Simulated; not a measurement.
# P4Nb4Zr4, a composed functional: a self-consistent calculation at fixed positions

Program: an electronic-structure code (development build), plane waves with its own PAW datasets. The cell matches entry 1541205 of the Crystallography Open Database, at 1.041 times its volume per atom.

## Input

Lengths are in Å, energies in eV and positions fractional. Keys for the starting density, mixing and convergence are left out.

```yaml
crystal:
  lattice:
    - [6.979352, 0.0, 0.0]
    - [0.0, 3.618953, 0.0]
    - [0.0, 0.0, 8.4499]
  atoms:
    - { symbol: P, position: [0.2622, 0.25, 0.6426] }
    - { symbol: P, position: [0.2378, 0.75, 0.1426] }
    - { symbol: P, position: [0.7622, 0.25, 0.8574] }
    - { symbol: P, position: [0.7378, 0.75, 0.3574] }
    - { symbol: Nb, position: [0.13994, 0.25, 0.93965] }
    - { symbol: Nb, position: [0.36006, 0.75, 0.43965] }
    - { symbol: Nb, position: [0.63994, 0.25, 0.56035] }
    - { symbol: Nb, position: [0.86006, 0.75, 0.06035] }
    - { symbol: Zr, position: [0.0332, 0.25, 0.33141] }
    - { symbol: Zr, position: [0.4668, 0.75, 0.83141] }
    - { symbol: Zr, position: [0.5332, 0.25, 0.16859] }
    - { symbol: Zr, position: [0.9668, 0.75, 0.66859] }
kpoints:
  mp_grid: { grid: [3, 5, 2], shift: [0.0, 0.5, 0.5] }
magnetization:
  spin_polarized: false
scf:
  occupations: { method: fermi_dirac }
  lower_state_search: "off"
hamiltonian:
  pseudopotentials: { kind: paw }
  xc: { exchange: r2scan, correlation: pbesol }
basis:
  ecutwfc: 500
```

## Result

- Free energy: -38151.4444 eV per cell, -3179.2870 eV per atom (its zero depends on the PAW datasets)
- Energy extrapolated to zero smearing: -38151.3507 eV per cell
- Valence electrons: 120
- k-points at the start of the run: 6
- Spin: not polarised

Electrons near each atom are the smooth valence density's integral over a sphere (radii in Å: P 1.39, Nb 1.40, Zr 1.40). The spheres may overlap, only waves up to 11 Å⁻¹ are summed, and the values aren't ionic charges.

| Atom | Electrons |
|---|---|
| P 1 | 4.94 |
| P 2 | 4.94 |
| P 3 | 4.94 |
| P 4 | 4.94 |
| Nb 5 | 11.45 |
| Nb 6 | 11.45 |
| Nb 7 | 11.45 |
| Nb 8 | 11.45 |
| Zr 9 | 10.02 |
| Zr 10 | 10.02 |
| Zr 11 | 10.02 |
| Zr 12 | 10.02 |

Long-wave Fourier components of the smooth valence density, as its integral over the cell times exp(-iG·r), in electrons:

| h k l | d, Å | Re | Im |
|---|---|---|---|
| 1 0 1 | 5.381 | 7.47 | 0.00 |
| 1 0 -1 | 5.381 | 7.47 | 0.00 |
| 0 0 2 | 4.225 | 7.18 | 0.00 |
| 1 0 2 | 3.614 | 12.7 | 0.00 |
| 1 0 -2 | 3.614 | -12.7 | 0.00 |
| 2 0 0 | 3.490 | 10.1 | 0.00 |
| 0 1 1 | 3.327 | -5.00 | 0.00 |
| 0 1 -1 | 3.327 | 5.00 | 0.00 |
| 2 0 1 | 3.225 | 0.61 | 0.00 |
| 2 0 -1 | 3.225 | -0.61 | 0.00 |
| 1 1 1 | 3.003 | -12.6 | 0.00 |
| 1 1 -1 | 3.003 | -12.6 | 0.00 |
| 1 -1 1 | 3.003 | 12.6 | 0.00 |
| 1 -1 -1 | 3.003 | 12.6 | 0.00 |

This state isn't known to be the ground state.
